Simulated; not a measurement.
# Fe2O4Pt2, a composed functional: a self-consistent calculation at fixed positions

Program: an electronic-structure code (development build), plane waves with its own PAW datasets. The cell is a known structure type with other elements put in, at an estimated volume. It was generated, and needn't be a real material.

## Input

Lengths are in Å, energies in eV and positions fractional. Keys for the starting density, mixing and convergence are left out.

```yaml
crystal:
  lattice:
    - [5.025459, 0.0, 0.0]
    - [-2.51273, 4.352179, 0.0]
    - [0.0, -2.901449, 4.411654]
  atoms:
    - { symbol: Fe, position: [0.372, 0.744, 0.116] }
    - { symbol: Fe, position: [0.628, 0.256, 0.884] }
    - { symbol: O, position: [0.5, 0.0, 0.5] }
    - { symbol: O, position: [0.5, 0.0, 0.0] }
    - { symbol: O, position: [0.0, 0.5, 0.0] }
    - { symbol: O, position: [0.5, 0.5, 0.0] }
    - { symbol: Pt, position: [0.124, 0.248, 0.372] }
    - { symbol: Pt, position: [0.876, 0.752, 0.628] }
kpoints:
  mp_grid: { grid: [4, 5, 4], shift: [0.0, 0.5, 0.0] }
magnetization:
  spin_polarized: false
scf:
  occupations: { method: cold, width: 0.1467 }
  lower_state_search: "off"
hamiltonian:
  pseudopotentials: { kind: paw }
  xc: { exchange: { rpw86: 0.2, pbe: 0.8 }, correlation: pbe }
basis:
  ecutwfc: 420
```

## Result

- Free energy: -36308.3427 eV per cell, -4538.5428 eV per atom (its zero depends on the PAW datasets)
- Energy extrapolated to zero smearing: -36308.3516 eV per cell
- Valence electrons: 92
- k-points at the start of the run: 42
- Spin: not polarised

Electrons near each atom are the smooth valence density's integral over a sphere (radii in Å: Fe 1.40, O 0.95, Pt 1.40). The spheres may overlap, only waves up to 11 Å⁻¹ are summed, and the values aren't ionic charges.

| Atom | Electrons |
|---|---|
| Fe 1 | 20.41 |
| Fe 2 | 20.41 |
| O 3 | 5.77 |
| O 4 | 6.15 |
| O 5 | 6.15 |
| O 6 | 6.15 |
| Pt 7 | 16.61 |
| Pt 8 | 16.61 |

Long-wave Fourier components of the smooth valence density, as its integral over the cell times exp(-iG·r), in electrons:

| h k l | d, Å | Re | Im |
|---|---|---|---|
| 0 0 1 | 4.412 | 10.6 | 0.00 |
| 1 0 0 | 4.134 | -8.79 | 0.00 |
| 1 -1 0 | 4.134 | -8.79 | 0.00 |
| 0 1 -1 | 4.134 | -8.79 | 0.00 |
| 0 1 0 | 3.636 | -0.60 | 0.00 |
| 1 0 -1 | 3.636 | -0.60 | 0.00 |
| 1 -1 1 | 3.636 | -0.61 | 0.00 |
| 0 1 -2 | 2.634 | -39.7 | 0.00 |
| 1 0 1 | 2.634 | -39.7 | 0.00 |
| 1 -1 -1 | 2.634 | -39.7 | 0.00 |
| 1 1 -1 | 2.513 | 38.2 | 0.00 |
| 1 -2 1 | 2.513 | 38.2 | 0.00 |
| 2 -1 0 | 2.513 | 38.2 | 0.00 |
| 1 0 -2 | 2.262 | -6.50 | 0.00 |

This state isn't known to be the ground state.
